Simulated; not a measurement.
# Ag8Te4, r2SCAN: a self-consistent calculation at fixed positions

Program: an electronic-structure code (development build), plane waves with its own PAW datasets. The cell is a slab in vacuum. It was generated, and needn't be a real material.

## Input

Lengths are in Å, energies in eV and positions fractional. Keys for the starting density, mixing and convergence are left out.

```yaml
crystal:
  lattice:
    - [8.197502, 0.0, 0.0]
    - [0.243125, 4.434963, 0.0]
    - [0.0, 0.0, 18.010706]
  atoms:
    - { symbol: Ag, position: [0.697681, 0.135484, 0.019273] }
    - { symbol: Ag, position: [0.143842, 0.654947, 0.335929] }
    - { symbol: Ag, position: [0.482332, 0.904524, 0.122679] }
    - { symbol: Ag, position: [0.33168, 0.338453, 0.221415] }
    - { symbol: Ag, position: [0.594942, 0.88222, 0.274324] }
    - { symbol: Ag, position: [0.224548, 0.349189, 0.083224] }
    - { symbol: Ag, position: [0.917597, 0.179436, 0.285419] }
    - { symbol: Ag, position: [0.906994, 0.64594, 0.08394] }
    - { symbol: Te, position: [0.350737, 0.197903, 0.361024] }
    - { symbol: Te, position: [0.804868, 0.687599, 0.364606] }
    - { symbol: Te, position: [0.122249, 0.8557, 0.172384] }
    - { symbol: Te, position: [0.667128, 0.359683, 0.166214] }
kpoints:
  mp_grid: { grid: [3, 4, 1], shift: [0.0, 0.0, 0.0] }
magnetization:
  spin_polarized: false
scf:
  occupations: { method: fermi_dirac, width: 0.0955 }
  lower_state_search: "off"
hamiltonian:
  pseudopotentials: { kind: paw }
  xc: r2scan
basis:
  ecutwfc: 500
```

## Result

- Free energy: -88807.2723 eV per cell, -7400.6060 eV per atom (its zero depends on the PAW datasets)
- Energy extrapolated to zero smearing: -88807.1994 eV per cell
- Valence electrons: 216
- k-points at the start of the run: 7
- Spin: not polarised

Electrons near each atom are the smooth valence density's integral over a sphere (radii in Å: Ag 1.40, Te 1.40). The spheres may overlap, only waves up to 11 Å⁻¹ are summed, and the values aren't ionic charges.

| Atom | Electrons |
|---|---|
| Ag 1 | 17.92 |
| Ag 2 | 18.07 |
| Ag 3 | 18.07 |
| Ag 4 | 18.20 |
| Ag 5 | 18.15 |
| Ag 6 | 18.01 |
| Ag 7 | 18.02 |
| Ag 8 | 18.05 |
| Te 9 | 14.14 |
| Te 10 | 14.16 |
| Te 11 | 14.17 |
| Te 12 | 14.14 |

Long-wave Fourier components of the smooth valence density, as the integral over the cell of the density times exp(-iG·r), in electrons:

| h k l | d, Å | Re | Im |
|---|---|---|---|
| 0 0 1 | 18.011 | 45.9 | -157 |
| 0 0 2 | 9.005 | -43.1 | -26.7 |
| 1 0 0 | 8.185 | -3.20 | 0.97 |
| 1 0 1 | 7.452 | -16.4 | 12.2 |
| 1 0 -1 | 7.452 | 0.73 | 6.90 |
| 1 0 2 | 6.057 | 0.37 | 27.2 |
| 1 0 -2 | 6.057 | 7.85 | 2.78 |
| 0 0 3 | 6.004 | 26.4 | -23.5 |
| 1 0 3 | 4.841 | 13.5 | 9.48 |
| 1 0 -3 | 4.841 | 19.9 | 25.7 |
| 0 0 4 | 4.503 | -26.2 | -44.6 |
| 0 1 0 | 4.435 | 4.82 | -7.16 |
| 0 1 1 | 4.306 | 2.57 | -15.6 |
| 0 1 -1 | 4.306 | 4.11 | -10.4 |

This state isn't known to be the ground state.
